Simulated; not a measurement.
# Gd2NiO5Cd, r2SCAN: a self-consistent calculation at fixed positions

Program: an electronic-structure code (development build), plane waves with its own PAW datasets. The cell is a known structure type with other elements put in, at an estimated volume. It was generated, and needn't be a real material.

## Input

Lengths are in Å, energies in eV and positions fractional. Keys for the starting density, mixing and convergence are left out.

```yaml
crystal:
  lattice:
    - [0.0, 5.669494, 0.0]
    - [3.677384, 0.0, 0.0]
    - [1.838692, 2.834747, -5.582298]
  atoms:
    - { symbol: Gd, position: [0.2028, 0.2028, 0.5944] }
    - { symbol: Gd, position: [0.7972, 0.7972, 0.4056] }
    - { symbol: Ni, position: [0.0, 0.5, 0.0] }
    - { symbol: O, position: [0.3876, 0.6469, 0.7062] }
    - { symbol: O, position: [0.9062, 0.6469, 0.7062] }
    - { symbol: O, position: [0.6124, 0.3531, 0.2938] }
    - { symbol: O, position: [0.0938, 0.3531, 0.2938] }
    - { symbol: O, position: [0.0, 0.0, 0.0] }
    - { symbol: Cd, position: [0.5, 0.0, 0.0] }
kpoints:
  mp_grid: { grid: [4, 5, 3], shift: [0.0, 0.0, 0.5] }
magnetization:
  spin_polarized: false
scf:
  occupations: { method: cold, width: 0.0697 }
hamiltonian:
  pseudopotentials: { kind: paw }
  xc: r2scan
basis:
  ecutwfc: 500
```

## Result

- Free energy: -35638.7964 eV per cell, -3959.8663 eV per atom (its zero depends on the PAW datasets)
- Energy extrapolated to zero smearing: -35638.7962 eV per cell
- Valence electrons: 104
- k-points at the start of the run: 31 (the crystal's symmetry wasn't imposed)
- Spin: not polarised

Electrons near each atom are the smooth valence density's integral over a sphere (radii in Å: Gd 1.40, Ni 1.38, O 0.95, Cd 1.40). The spheres may overlap, only waves up to 11 Å⁻¹ are summed, and the values aren't ionic charges.

| Atom | Electrons |
|---|---|
| Gd 1 | 16.04 |
| Gd 2 | 16.04 |
| Ni 3 | 18.28 |
| O 4 | 5.68 |
| O 5 | 5.68 |
| O 6 | 5.68 |
| O 7 | 5.68 |
| O 8 | 5.81 |
| Cd 9 | 18.31 |

Long-wave Fourier components of the smooth valence density, as its integral over the cell times exp(-iG·r), in electrons:

| h k l | d, Å | Re | Im |
|---|---|---|---|
| 0 0 1 | 5.582 | 8.52 | 0.00 |
| 1 0 0 | 5.055 | 13.7 | 0.00 |
| 1 0 1 | 5.055 | 13.7 | 0.00 |
| 0 1 0 | 3.493 | 0.13 | -0.01 |
| 0 1 1 | 3.493 | 0.13 | -0.01 |
| 1 0 2 | 3.111 | -13.3 | 0.00 |
| 1 0 -1 | 3.111 | -13.3 | 0.00 |
| 1 1 1 | 3.085 | -2.14 | -0.01 |
| 1 -1 0 | 3.085 | -2.14 | 0.01 |
| 2 0 1 | 2.835 | 33.0 | 0.00 |
| 0 0 2 | 2.791 | 22.8 | 0.00 |
| 1 1 0 | 2.700 | -36.7 | 0.01 |
| 1 1 2 | 2.700 | -36.7 | 0.01 |
| 1 -1 1 | 2.700 | -36.7 | -0.01 |

This state isn't known to be the ground state.
